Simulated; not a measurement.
# Ba2YO6Sb, PBE: a self-consistent calculation at fixed positions

Program: an electronic-structure code (development build), plane waves with its own PAW datasets. The cell is a known structure type with other elements put in, at an estimated volume. It was generated, and needn't be a real material.

## Input

Lengths are in Å, energies in eV and positions fractional. Keys for the starting density, mixing and convergence are left out.

```yaml
crystal:
  lattice:
    - [0.0, 4.321098, 4.321098]
    - [4.321098, 0.0, 4.321098]
    - [4.321098, 4.321098, 0.0]
  atoms:
    - { symbol: Ba, position: [0.25, 0.25, 0.25] }
    - { symbol: Ba, position: [0.75, 0.75, 0.75] }
    - { symbol: "Y", position: [0.5, 0.5, 0.5] }
    - { symbol: O, position: [0.75, 0.25, 0.25] }
    - { symbol: O, position: [0.25, 0.75, 0.25] }
    - { symbol: O, position: [0.25, 0.75, 0.75] }
    - { symbol: O, position: [0.75, 0.25, 0.75] }
    - { symbol: O, position: [0.25, 0.25, 0.75] }
    - { symbol: O, position: [0.75, 0.75, 0.25] }
    - { symbol: Sb, position: [0.0, 0.0, 0.0] }
kpoints:
  mp_grid: { grid: [4, 4, 4], shift: [0.0, 0.0, 0.0] }
magnetization:
  spin_polarized: false
scf:
  occupations: { method: cold, width: 0.0182 }
  lower_state_search: "off"
hamiltonian:
  pseudopotentials: { kind: paw }
  xc: pbe
basis:
  ecutwfc: 420
```

## Result

- Free energy: -25647.4860 eV per cell, -2564.7486 eV per atom (its zero depends on the PAW datasets)
- Energy extrapolated to zero smearing: -25647.4860 eV per cell
- Valence electrons: 82
- k-points at the start of the run: 8
- Spin: not polarised

Electrons near each atom are the smooth valence density's integral over a sphere (radii in Å: Ba 1.40, Y 1.40, O 0.95, Sb 1.40). The spheres may overlap, only waves up to 11 Å⁻¹ are summed, and the values aren't ionic charges.

| Atom | Electrons |
|---|---|
| Ba 1 | 7.33 |
| Ba 2 | 7.33 |
| Y 3 | 9.36 |
| O 4 | 5.64 |
| O 5 | 5.64 |
| O 6 | 5.64 |
| O 7 | 5.64 |
| O 8 | 5.64 |
| O 9 | 5.64 |
| Sb 10 | 13.11 |

Long-wave Fourier components of the smooth valence density, as its integral over the cell times exp(-iG·r), in electrons:

| h k l | d, Å | Re | Im |
|---|---|---|---|
| 0 0 1 | 4.990 | 3.73 | 0.00 |
| 0 1 0 | 4.990 | 3.73 | 0.00 |
| 1 0 0 | 4.990 | 3.73 | 0.00 |
| 1 1 1 | 4.990 | 3.73 | 0.00 |
| 0 1 1 | 4.321 | 17.7 | 0.00 |
| 1 0 1 | 4.321 | 17.7 | 0.00 |
| 1 1 0 | 4.321 | 17.7 | 0.00 |
| 0 1 -1 | 3.055 | 12.1 | 0.00 |
| 1 0 -1 | 3.055 | 12.1 | 0.00 |
| 1 1 2 | 3.055 | 12.1 | 0.00 |
| 1 2 1 | 3.055 | 12.1 | 0.00 |
| 1 -1 0 | 3.055 | 12.1 | 0.00 |
| 2 1 1 | 3.055 | 12.1 | 0.00 |
| 0 1 2 | 2.606 | 3.29 | 0.00 |

This state isn't known to be the ground state.
